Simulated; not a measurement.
# Co2O6Cl2Sr4, PBE: a self-consistent calculation at fixed positions

Program: an electronic-structure code (development build), plane waves with its own PAW datasets. The cell is a crystal's, with a point defect. It was generated, and needn't be a real material.

## Input

Lengths are in Å, energies in eV and positions fractional. Keys for the starting density, mixing and convergence are left out.

```yaml
crystal:
  lattice:
    - [4.03118, -0.007224, 0.086765]
    - [-0.007224, 3.848263, -0.058161]
    - [0.317683, -0.212953, 13.586776]
  atoms:
    - { symbol: Co, position: [0.246886, 0.743913, 0.226546] }
    - { symbol: O, position: [0.745357, 0.254693, 0.232271] }
    - { symbol: O, position: [0.746202, 0.259165, 0.772415] }
    - { symbol: O, position: [0.255645, 0.753883, 0.771342] }
    - { symbol: Cl, position: [0.26286, 0.236006, 0.424377] }
    - { symbol: Cl, position: [0.750141, 0.750685, 0.577492] }
    - { symbol: Co, position: [0.257992, 0.24349, 0.204195] }
    - { symbol: O, position: [0.738947, 0.753842, 0.795177] }
    - { symbol: Sr, position: [0.75732, 0.744355, 0.100084] }
    - { symbol: Sr, position: [0.236961, 0.252094, 0.899128] }
    - { symbol: O, position: [0.255178, 0.249674, 0.073244] }
    - { symbol: O, position: [0.752109, 0.750672, 0.928846] }
    - { symbol: Sr, position: [0.755425, 0.737061, 0.34735] }
    - { symbol: Sr, position: [0.238657, 0.253568, 0.65728] }
kpoints:
  mp_grid: { grid: [5, 5, 2], shift: [0.0, 0.5, 0.0] }
magnetization:
  spin_polarized: false
scf:
  occupations: { method: fermi_dirac, width: 0.0118 }
  lower_state_search: "off"
hamiltonian:
  pseudopotentials: { kind: paw }
  xc: pbe
basis:
  ecutwfc: 420
```

## Result

- Free energy: -29992.8639 eV per cell, -2142.3474 eV per atom (its zero depends on the PAW datasets)
- Energy extrapolated to zero smearing: -29992.8591 eV per cell
- Valence electrons: 124
- k-points at the start of the run: 26
- Spin: not polarised

Electrons near each atom are the smooth valence density's integral over a sphere (radii in Å: Co 1.39, O 0.95, Cl 1.28, Sr 1.40). The spheres may overlap, only waves up to 11 Å⁻¹ are summed, and the values aren't ionic charges.

| Atom | Electrons |
|---|---|
| Co 1 | 17.75 |
| O 2 | 5.64 |
| O 3 | 5.45 |
| O 4 | 5.47 |
| Cl 5 | 6.26 |
| Cl 6 | 6.28 |
| Co 7 | 18.14 |
| O 8 | 5.20 |
| Sr 9 | 8.27 |
| Sr 10 | 8.10 |
| O 11 | 5.65 |
| O 12 | 5.47 |
| Sr 13 | 8.27 |
| Sr 14 | 8.13 |

Long-wave Fourier components of the smooth valence density, as its integral over the cell times exp(-iG·r), in electrons:

| h k l | d, Å | Re | Im |
|---|---|---|---|
| 0 0 1 | 13.572 | 14.4 | -20.8 |
| 0 0 2 | 6.786 | -36.9 | -8.40 |
| 0 0 3 | 4.524 | -17.5 | 14.2 |
| 1 0 0 | 4.028 | -0.27 | -18.4 |
| 1 0 1 | 3.910 | -18.3 | -3.75 |
| 0 1 0 | 3.847 | -0.61 | -0.03 |
| 1 0 -1 | 3.815 | 18.7 | -4.78 |
| 0 1 -1 | 3.731 | 0.66 | -1.56 |
| 0 1 1 | 3.672 | -1.04 | -1.01 |
| 1 0 2 | 3.534 | -12.4 | 16.1 |
| 1 0 -2 | 3.398 | 13.7 | 16.0 |
| 0 0 4 | 3.393 | 9.32 | 13.0 |
| 0 1 -2 | 3.392 | 7.77 | -0.57 |
| 0 1 2 | 3.303 | -6.60 | -0.56 |

This state isn't known to be the ground state.
